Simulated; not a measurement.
# Li2TlMg, a composed functional: a self-consistent calculation at fixed positions

Program: an electronic-structure code (development build), plane waves with its own PAW datasets. The cell is strained, with displaced atoms. It was generated, and needn't be a real material.

## Input

Lengths are in Å, energies in eV and positions fractional. Keys for the starting density, mixing and convergence are left out.

```yaml
crystal:
  lattice:
    - [0.006491, 3.485733, 3.469249]
    - [3.483584, 0.003239, 3.472502]
    - [3.486279, 3.49168, 0.000544]
  atoms:
    - { symbol: Li, position: [0.258153, 0.194676, 0.255893] }
    - { symbol: Li, position: [0.77646, 0.747237, 0.741221] }
    - { symbol: Tl, position: [0.529324, 0.479753, 0.500987] }
    - { symbol: Mg, position: [0.969018, 0.018655, 0.99527] }
kpoints:
  mp_grid: { grid: [5, 5, 5], shift: [0.0, 0.5, 0.0] }
magnetization:
  spin_polarized: false
scf:
  occupations: { method: fermi_dirac }
  lower_state_search: "off"
hamiltonian:
  pseudopotentials: { kind: paw }
  xc: { exchange: b88, correlation: pbe }
basis:
  ecutwfc: 420
```

## Result

- Free energy: -13823.7911 eV per cell, -3455.9478 eV per atom (its zero depends on the PAW datasets)
- Energy extrapolated to zero smearing: -13823.7709 eV per cell
- Valence electrons: 29
- k-points at the start of the run: 63
- Spin: not polarised

Electrons near each atom are the smooth valence density's integral over a sphere (radii in Å: Li 1.40, Tl 1.40, Mg 1.40). The spheres may overlap, only waves up to 11 Å⁻¹ are summed, and the values aren't ionic charges.

| Atom | Electrons |
|---|---|
| Li 1 | 2.63 |
| Li 2 | 2.61 |
| Tl 3 | 11.32 |
| Mg 4 | 8.79 |

Long-wave Fourier components of the smooth valence density, as its integral over the cell times exp(-iG·r), in electrons:

| h k l | d, Å | Re | Im |
|---|---|---|---|
| 1 1 1 | 4.022 | -1.83 | 1.35 |
| 0 0 1 | 4.021 | -1.24 | 0.29 |
| 0 1 0 | 4.017 | -0.31 | -1.94 |
| 1 0 0 | 4.012 | -0.77 | 3.16 |
| 1 0 1 | 3.487 | 11.2 | 0.57 |
| 0 1 1 | 3.482 | 11.5 | -0.46 |
| 1 1 0 | 3.471 | 11.6 | -0.16 |
| 1 1 2 | 2.467 | 14.9 | 0.81 |
| 0 1 -1 | 2.461 | 14.8 | 0.31 |
| 1 -1 0 | 2.461 | 14.3 | -0.56 |
| 1 2 1 | 2.459 | 14.7 | 1.08 |
| 2 1 1 | 2.459 | 14.5 | 0.53 |
| 1 0 -1 | 2.457 | 14.8 | -0.26 |
| 1 0 2 | 2.103 | 1.81 | 2.28 |

This state isn't known to be the ground state.
